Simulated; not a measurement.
# La2O2I2, HSE06: a self-consistent calculation at fixed positions

Program: an electronic-structure code (development build), plane waves with its own PAW datasets. The cell is strained, with displaced atoms. It was generated, and needn't be a real material.

## Input

Lengths are in Å, energies in eV and positions fractional. Keys for the starting density, mixing and convergence are left out.

```yaml
crystal:
  lattice:
    - [4.201965, 0.003527, 0.00376]
    - [0.003527, 4.214387, -0.005869]
    - [0.008281, -0.012926, 9.245067]
  atoms:
    - { symbol: La, position: [0.987562, 0.474743, 0.140394] }
    - { symbol: La, position: [0.480619, 0.96866, 0.858233] }
    - { symbol: O, position: [0.993056, 0.975939, 0.006033] }
    - { symbol: O, position: [0.532322, 0.46221, 0.977899] }
    - { symbol: I, position: [0.025737, 0.488272, 0.660745] }
    - { symbol: I, position: [0.479605, 0.055672, 0.352066] }
kpoints:
  mp_grid: { grid: [3, 3, 1], shift: [0, 0, 0] }
magnetization:
  spin_polarized: false
scf:
  occupations: { method: fermi_dirac }
hamiltonian:
  pseudopotentials: { kind: paw }
  xc: hse06
basis:
  ecutwfc: 420
```

## Result

The hybrid ran on the mesh above. Its free energy and density were then corrected to a 4×4×2 mesh, by adding the change that a PBE run showed between the two meshes.

- Free energy: -28690.4838 eV per cell, -4781.7473 eV per atom (its zero depends on the PAW datasets)
- Valence electrons: 68
- k-points at the start of the run: 5
- Spin: not polarised

Electrons near each atom are the smooth valence density's integral over a sphere (radii in Å: La 1.40, O 0.95, I 1.40). The spheres may overlap, only waves up to 11 Å⁻¹ are summed, and the values aren't ionic charges.

| Atom | Electrons |
|---|---|
| La 1 | 8.07 |
| La 2 | 8.12 |
| O 3 | 5.68 |
| O 4 | 5.69 |
| I 5 | 15.16 |
| I 6 | 15.14 |

Long-wave Fourier components of the smooth valence density, as the integral over the cell of the density times exp(-iG·r), in electrons:

| h k l | d, Å | Re | Im |
|---|---|---|---|
| 0 0 1 | 9.245 | 5.83 | 1.41 |
| 0 0 2 | 4.622 | -1.47 | 1.88 |
| 0 1 0 | 4.214 | -0.69 | -5.59 |
| 1 0 0 | 4.202 | 0.07 | -2.67 |
| 0 1 -1 | 3.839 | 3.68 | 14.6 |
| 0 1 1 | 3.831 | -4.24 | -9.27 |
| 1 0 1 | 3.828 | 2.16 | 13.5 |
| 1 0 -1 | 3.823 | -0.14 | -7.29 |
| 0 1 -2 | 3.119 | 0.27 | -24.4 |
| 1 0 2 | 3.112 | -0.85 | -26.9 |
| 0 1 2 | 3.110 | 3.52 | 26.3 |
| 1 0 -2 | 3.107 | -1.53 | 31.4 |
| 0 0 3 | 3.082 | 21.5 | -1.15 |
| 1 1 0 | 2.978 | -18.3 | 1.99 |

This state isn't known to be the ground state.
